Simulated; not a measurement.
# PaO2, a composed functional: a self-consistent calculation at fixed positions

Program: an electronic-structure code (development build), plane waves with its own PAW datasets. The cell is strained, with displaced atoms. It was generated, and needn't be a real material.

## Input

Lengths are in Å, energies in eV and positions fractional. Keys for the starting density, mixing and convergence are left out.

```yaml
crystal:
  lattice:
    - [0.061622, 2.691303, 2.720613]
    - [2.729893, 0.074787, 2.707448]
    - [2.79391, 2.742156, 0.01077]
  atoms:
    - { symbol: Pa, position: [0.013673, 0.990481, 0.015942] }
    - { symbol: O, position: [0.272045, 0.266435, 0.228395] }
    - { symbol: O, position: [0.752657, 0.779842, 0.735028] }
kpoints:
  mp_grid: { grid: [6, 6, 6], shift: [0.5, 0.5, 0.0] }
magnetization:
  spin_polarized: false
scf:
  occupations: { method: gaussian, width: 0.0425 }
  lower_state_search: "off"
hamiltonian:
  pseudopotentials: { kind: paw }
  xc: { exchange: r2scan, correlation: pbe }
basis:
  ecutwfc: 500
```

## Result

- Free energy: -14798.8317 eV per cell, -4932.9439 eV per atom (its zero depends on the PAW datasets)
- Energy extrapolated to zero smearing: -14798.8309 eV per cell
- Valence electrons: 25
- k-points at the start of the run: 108
- Spin: not polarised

Electrons near each atom are the smooth valence density's integral over a sphere (radii in Å: Pa 1.40, O 0.95). The spheres may overlap, only waves up to 11 Å⁻¹ are summed, and the values aren't ionic charges.

| Atom | Electrons |
|---|---|
| Pa 1 | 9.82 |
| O 2 | 5.84 |
| O 3 | 5.83 |

Long-wave Fourier components of the smooth valence density, as the integral over the cell of the density times exp(-iG·r), in electrons:

| h k l | d, Å | Re | Im |
|---|---|---|---|
| 1 1 1 | 3.181 | 5.16 | -0.66 |
| 0 0 1 | 3.164 | 5.34 | -0.50 |
| 1 0 0 | 3.086 | 4.38 | -0.38 |
| 0 1 0 | 3.066 | 5.28 | 0.24 |
| 0 1 1 | 2.729 | -4.54 | 0.10 |
| 1 1 0 | 2.709 | -4.35 | 1.78 |
| 1 0 1 | 2.677 | -4.63 | -1.03 |
| 1 1 2 | 1.957 | 7.47 | -0.30 |
| 1 0 -1 | 1.923 | 7.11 | -1.09 |
| 1 2 1 | 1.921 | 7.03 | -1.55 |
| 2 1 1 | 1.913 | 7.01 | -1.35 |
| 0 1 -1 | 1.896 | 6.81 | -1.26 |
| 1 -1 0 | 1.868 | 6.74 | 0.20 |
| 1 2 2 | 1.664 | 0.92 | -0.15 |

This state isn't known to be the ground state.
